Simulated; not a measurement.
# TiSe2, PBEsol +U: a self-consistent calculation at fixed positions

Program: an electronic-structure code (development build), plane waves with its own PAW datasets. The cell is a known structure type with other elements put in, then strained and with its atoms displaced. It was generated, and needn't be a real material.

## Input

Lengths are in Å, energies in eV and positions fractional. Keys for the starting density, mixing and convergence are left out.

```yaml
crystal:
  lattice:
    - [-0.007601, 3.178442, 3.241028]
    - [3.253768, 0.008227, 3.2252]
    - [3.212308, 3.121153, 0.049688]
  atoms:
    - { symbol: Ti, position: [0.012058, 0.00843, 0.01637], spin: 1.0 }
    - { symbol: Se, position: [0.261886, 0.224163, 0.248033] }
    - { symbol: Se, position: [0.724087, 0.712518, 0.784492] }
kpoints:
  mp_grid: { grid: [5, 5, 5], shift: [0.0, 0.0, 0.5] }
magnetization:
  spin_polarized: true
scf:
  occupations: { method: fermi_dirac, width: 0.0175 }
hamiltonian:
  pseudopotentials: { kind: paw }
  xc: pbesol
  hubbard:
    projectors: all-electron-ortho-atomic
    sites:
      - { species: Ti, l: d, u_eff: 3.59 }
      - { species: Se, l: p, u_eff: 0.0 }
    v: [{ species: [Ti, Se], l: [d, p], v: 0.85, r_cut: 3.105 }]
basis:
  ecutwfc: 420
```

## Result

- Free energy: -13322.2470 eV per cell, -4440.7490 eV per atom (its zero depends on the PAW datasets)
- Energy extrapolated to zero smearing: -13322.2458 eV per cell
- Valence electrons: 44
- k-points at the start of the run: 63
- Spin: collinear
- Total spin moment of the cell: about 0.9 μB

Electrons near each atom are the smooth valence density's integral over a sphere (radii in Å: Ti 1.40, Se 1.40). The spheres may overlap, only waves up to 11 Å⁻¹ are summed, and the values aren't ionic charges. The spin moments are the program's own, from other spheres that don't overlap.

| Atom | Electrons | Spin moment, μB |
|---|---|---|
| Ti 1 | 10.71 | 0.88 |
| Se 2 | 15.01 | -0.07 |
| Se 3 | 15.01 | -0.07 |

Long-wave Fourier components of the smooth valence density, as its integral over the cell times exp(-iG·r), in electrons:

| h k l | d, Å | Re | Im |
|---|---|---|---|
| 1 0 0 | 3.722 | 5.45 | -0.77 |
| 1 1 1 | 3.710 | 9.11 | -1.80 |
| 0 1 0 | 3.696 | 7.45 | -0.64 |
| 0 0 1 | 3.633 | 11.0 | -1.13 |
| 0 1 1 | 3.236 | -15.0 | -3.43 |
| 1 1 0 | 3.208 | -14.3 | -6.42 |
| 1 0 1 | 3.145 | -15.1 | -0.04 |
| 1 2 1 | 2.291 | 22.1 | 4.26 |
| 1 -1 0 | 2.273 | 22.9 | -2.83 |
| 2 1 1 | 2.269 | 22.2 | 1.51 |
| 1 0 -1 | 2.266 | 22.5 | 2.63 |
| 1 1 2 | 2.238 | 22.6 | -1.18 |
| 0 1 -1 | 2.223 | 21.6 | 5.29 |
| 0 2 1 | 1.955 | 4.00 | -1.19 |

This state isn't known to be the ground state.
